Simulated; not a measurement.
# ONH3, r2SCAN: a self-consistent calculation at fixed positions

Program: an electronic-structure code (development build), plane waves with its own PAW datasets. The system is an isolated atom, molecule or cluster in a periodic box.

## Input

Lengths are in Å, energies in eV and positions fractional. Keys for the starting density, mixing and convergence are left out.

```yaml
crystal:
  lattice:
    - [11.164403, 0.0, 0.0]
    - [0.0, 11.515165, 0.0]
    - [0.0, 0.0, 11.063966]
  atoms:
    - { symbol: O, position: [0.500549051, 0.584274498, 0.53493463] }
    - { symbol: "N", position: [0.429457072, 0.481646299, 0.525687645] }
    - { symbol: H, position: [0.571213286, 0.569068475, 0.497807908] }
    - { symbol: H, position: [0.428786714, 0.467778591, 0.432679204] }
    - { symbol: H, position: [0.481796603, 0.415725502, 0.567320796] }
kpoints:
  mp_grid: { grid: [1, 1, 1], shift: [0.0, 0.0, 0.0] }
magnetization:
  spin_polarized: false
scf:
  occupations: { method: gaussian, width: 0.0168 }
  lower_state_search: "off"
hamiltonian:
  pseudopotentials: { kind: paw }
  xc: r2scan
basis:
  ecutwfc: 500
```

## Result

- Free energy: -999.1751 eV per cell, -199.8350 eV per atom (its zero depends on the PAW datasets)
- Energy extrapolated to zero smearing: -999.1751 eV per cell
- Valence electrons: 14
- k-points at the start of the run: 1
- Spin: not polarised

Electrons near each atom are the smooth valence density's integral over a sphere (radii in Å: O 0.95, N 1.02, H 0.66). The spheres may overlap, only waves up to 11 Å⁻¹ are summed, and the values aren't ionic charges.

| Atom | Electrons |
|---|---|
| O 1 | 6.00 |
| N 2 | 5.38 |
| H 3 | 1.24 |
| H 4 | 0.94 |
| H 5 | 0.90 |

Long-wave Fourier components of the smooth valence density, as its integral over the cell times exp(-iG·r), in electrons:

| h k l | d, Å | Re | Im |
|---|---|---|---|
| 0 1 0 | 11.515 | -12.5 | 2.29 |
| 1 0 0 | 11.164 | -12.9 | -2.36 |
| 0 0 1 | 11.064 | -13.2 | 2.19 |
| 1 1 0 | 8.016 | 11.0 | -0.01 |
| 1 -1 0 | 8.016 | 12.0 | 4.57 |
| 0 1 1 | 7.978 | 11.3 | -4.12 |
| 0 1 -1 | 7.978 | 12.3 | -0.29 |
| 1 0 1 | 7.859 | 12.5 | 0.15 |
| 1 0 -1 | 7.859 | 11.9 | 4.27 |
| 1 1 1 | 6.491 | -10.2 | 1.81 |
| 1 1 -1 | 6.491 | -10.6 | -1.69 |
| 1 -1 1 | 6.491 | -12.1 | -2.51 |
| 1 -1 -1 | 6.491 | -10.6 | -6.18 |
| 0 2 0 | 5.758 | 8.74 | -3.50 |

This state isn't known to be the ground state.
